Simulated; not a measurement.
# MnKNa2O2, ωPBEh: a self-consistent calculation at fixed positions

Program: an electronic-structure code (development build), plane waves with its own PAW datasets. The cell is a known structure type with other elements put in, at an estimated volume. It was generated, and needn't be a real material.

## Input

Lengths are in Å, energies in eV and positions fractional. Keys for the starting density, mixing and convergence are left out.

```yaml
crystal:
  lattice:
    - [0.0, 4.294203, 0.0]
    - [4.294203, 0.0, 0.0]
    - [2.147101, 2.147101, -5.404225]
  atoms:
    - { symbol: Mn, position: [0.0, 0.0, 0.0], spin: 4.5 }
    - { symbol: K, position: [0.581, 0.581, 0.838] }
    - { symbol: Na, position: [0.266, 0.766, 0.468] }
    - { symbol: Na, position: [0.766, 0.266, 0.468] }
    - { symbol: O, position: [0.833, 0.833, 0.334] }
    - { symbol: O, position: [0.159, 0.159, 0.682] }
kpoints:
  mp_grid: { grid: [3, 3, 2], shift: [0, 0, 0] }
magnetization:
  spin_polarized: true
scf:
  occupations: { method: fermi_dirac, width: 0.0193 }
hamiltonian:
  pseudopotentials: { kind: paw }
  xc: wpbeh
basis:
  ecutwfc: 420
```

## Result

The hybrid ran on the mesh above. Its free energy and density were then corrected to a 5×5×4 mesh, by adding the change that a PBE run showed between the two meshes.

- Free energy: -9549.1679 eV per cell, -1591.5280 eV per atom (its zero depends on the PAW datasets)
- Valence electrons: 54
- k-points at the start of the run: 8
- Spin: collinear
- Total spin moment of the cell: about 4.0 μB

Electrons near each atom are the smooth valence density's integral over a sphere (radii in Å: Mn 1.40, K 1.40, Na 1.40, O 0.95). The spheres may overlap, only waves up to 11 Å⁻¹ are summed, and the values aren't ionic charges. The spin moments are the program's own, from other spheres that don't overlap.

| Atom | Electrons | Spin moment, μB |
|---|---|---|
| Mn 1 | 15.28 | 3.08 |
| K 2 | 7.91 | -0.01 |
| Na 3 | 8.48 | 0.00 |
| Na 4 | 8.48 | 0.00 |
| O 5 | 5.74 | 0.05 |
| O 6 | 5.75 | 0.06 |

Long-wave Fourier components of the smooth valence density, as its integral over the cell times exp(-iG·r), in electrons:

| h k l | d, Å | Re | Im |
|---|---|---|---|
| 0 0 1 | 5.404 | -3.94 | 3.18 |
| 0 1 1 | 3.991 | 12.0 | -3.20 |
| 1 0 0 | 3.991 | 12.0 | 3.20 |
| 1 0 1 | 3.991 | 12.0 | -3.20 |
| 0 1 0 | 3.991 | 12.0 | 3.20 |
| 1 1 1 | 3.037 | 11.3 | 0.00 |
| 1 -1 0 | 3.037 | 11.3 | 0.00 |
| 1 0 -1 | 2.760 | 0.96 | 4.00 |
| 0 1 2 | 2.760 | 0.96 | -4.00 |
| 0 1 -1 | 2.760 | 0.96 | 4.00 |
| 1 0 2 | 2.760 | 0.96 | -4.00 |
| 0 0 2 | 2.702 | 14.6 | 9.62 |
| 1 1 0 | 2.647 | 20.3 | -6.53 |
| 1 1 2 | 2.647 | 20.3 | 6.53 |

This state isn't known to be the ground state.
